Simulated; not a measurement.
# YS2Cs, PBE: a self-consistent calculation at fixed positions

Program: an electronic-structure code (development build), plane waves with its own PAW datasets. The cell is a known structure type with other elements put in, at an estimated volume. It was generated, and needn't be a real material.

## Input

Lengths are in Å, energies in eV and positions fractional. Keys for the starting density, mixing and convergence are left out.

```yaml
crystal:
  lattice:
    - [2.077246, 3.597893, 0.0]
    - [-2.077246, 3.597893, 0.0]
    - [0.0, -2.398595, 7.805872]
  atoms:
    - { symbol: "Y", position: [0.5, 0.5, 0.5] }
    - { symbol: S, position: [0.2312, 0.2312, 0.6936] }
    - { symbol: S, position: [0.7688, 0.7688, 0.3064] }
    - { symbol: Cs, position: [0.0, 0.0, 0.0] }
kpoints:
  mp_grid: { grid: [5, 5, 3], shift: [0.0, 0.0, 0.5] }
magnetization:
  spin_polarized: false
scf:
  occupations: { method: gaussian, width: 0.0705 }
  lower_state_search: "off"
hamiltonian:
  pseudopotentials: { kind: paw }
  xc: pbe
basis:
  ecutwfc: 420
```

## Result

- Free energy: -11330.9150 eV per cell, -2832.7288 eV per atom (its zero depends on the PAW datasets)
- Energy extrapolated to zero smearing: -11330.9150 eV per cell
- Valence electrons: 32
- k-points at the start of the run: 24
- Spin: not polarised

Electrons near each atom are the smooth valence density's integral over a sphere (radii in Å: Y 1.40, S 1.32, Cs 1.40). The spheres may overlap, only waves up to 11 Å⁻¹ are summed, and the values aren't ionic charges.

| Atom | Electrons |
|---|---|
| Y 1 | 8.72 |
| S 2 | 5.35 |
| S 3 | 5.35 |
| Cs 4 | 6.72 |

Long-wave Fourier components of the smooth valence density, as the integral over the cell of the density times exp(-iG·r), in electrons:

| h k l | d, Å | Re | Im |
|---|---|---|---|
| 0 0 1 | 7.806 | -5.87 | 0.00 |
| 0 0 2 | 3.903 | 5.35 | 0.00 |
| 0 1 0 | 3.556 | -1.27 | 0.00 |
| 1 0 0 | 3.556 | -1.27 | 0.00 |
| 1 1 -1 | 3.556 | -1.27 | 0.00 |
| 0 1 -1 | 3.439 | 3.33 | 0.00 |
| 1 1 0 | 3.439 | 3.33 | 0.00 |
| 1 0 -1 | 3.439 | 3.33 | 0.00 |
| 0 1 1 | 3.065 | 13.5 | 0.00 |
| 1 1 -2 | 3.065 | 13.5 | 0.00 |
| 1 0 1 | 3.065 | 13.5 | 0.00 |
| 0 1 -2 | 2.853 | 0.48 | 0.00 |
| 1 0 -2 | 2.853 | 0.48 | 0.00 |
| 1 1 1 | 2.853 | 0.48 | 0.00 |

This state isn't known to be the ground state.
